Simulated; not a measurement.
# C4, a composed functional: a self-consistent calculation at fixed positions

Program: an electronic-structure code (development build), plane waves with its own PAW datasets. The cell is a known structure type with other elements put in, at an estimated volume. It was generated, and needn't be a real material.

## Input

Lengths are in Å, energies in eV and positions fractional. Keys for the starting density, mixing and convergence are left out.

```yaml
crystal:
  lattice:
    - [1.253807, 2.171656, 0.0]
    - [-1.253807, 2.171656, 0.0]
    - [0.0, 0.0, 6.437937]
  atoms:
    - { symbol: C, position: [0.33333, 0.33334, 0.161] }
    - { symbol: C, position: [0.66666, 0.66667, 0.661] }
    - { symbol: C, position: [0.33333, 0.33334, 0.339] }
    - { symbol: C, position: [0.66667, 0.66667, 0.839] }
kpoints:
  mp_grid: { grid: [5, 5, 2], shift: [0, 0, 0] }
magnetization:
  spin_polarized: false
scf:
  occupations: { method: fermi_dirac }
hamiltonian:
  pseudopotentials: { kind: paw }
  xc: { exchange: pbesol, correlation: pbesol, exx: { coeff: 0.237 } }
basis:
  ecutwfc: 420
```

## Result

The hybrid ran on the mesh above. Its free energy and density were then corrected to a 8×8×3 mesh, by adding the change that a PBEsol run showed between the two meshes.

- Free energy: -971.9806 eV per cell, -242.9952 eV per atom (its zero depends on the PAW datasets)
- Valence electrons: 16
- k-points at the start of the run: 10
- Spin: not polarised

Electrons near each atom are the smooth valence density's integral over a sphere (radii in Å: C 1.06). The spheres may overlap, only waves up to 11 Å⁻¹ are summed, and the values aren't ionic charges.

| Atom | Electrons |
|---|---|
| C 1 | 4.23 |
| C 2 | 4.23 |
| C 3 | 4.23 |
| C 4 | 4.23 |

Long-wave Fourier components of the smooth valence density, as its integral over the cell times exp(-iG·r), in electrons:

| h k l | d, Å | Re | Im |
|---|---|---|---|
| 0 0 2 | 3.219 | -4.35 | 0.00 |
| 0 1 0 | 2.172 | -2.83 | 0.00 |
| 1 0 0 | 2.172 | -2.83 | 0.00 |
| 1 1 0 | 2.172 | -2.83 | 0.00 |
| 0 1 1 | 2.058 | -3.77 | 0.00 |
| 0 1 -1 | 2.058 | 3.77 | 0.00 |
| 1 0 1 | 2.058 | -3.77 | 0.00 |
| 1 0 -1 | 2.058 | 3.77 | 0.00 |
| 1 1 1 | 2.058 | 3.77 | 0.00 |
| 1 1 -1 | 2.058 | -3.77 | 0.00 |
| 0 1 2 | 1.800 | 0.92 | 0.00 |
| 0 1 -2 | 1.800 | 0.92 | 0.00 |
| 1 0 2 | 1.800 | 0.92 | 0.00 |
| 1 0 -2 | 1.800 | 0.92 | 0.00 |

This state isn't known to be the ground state.
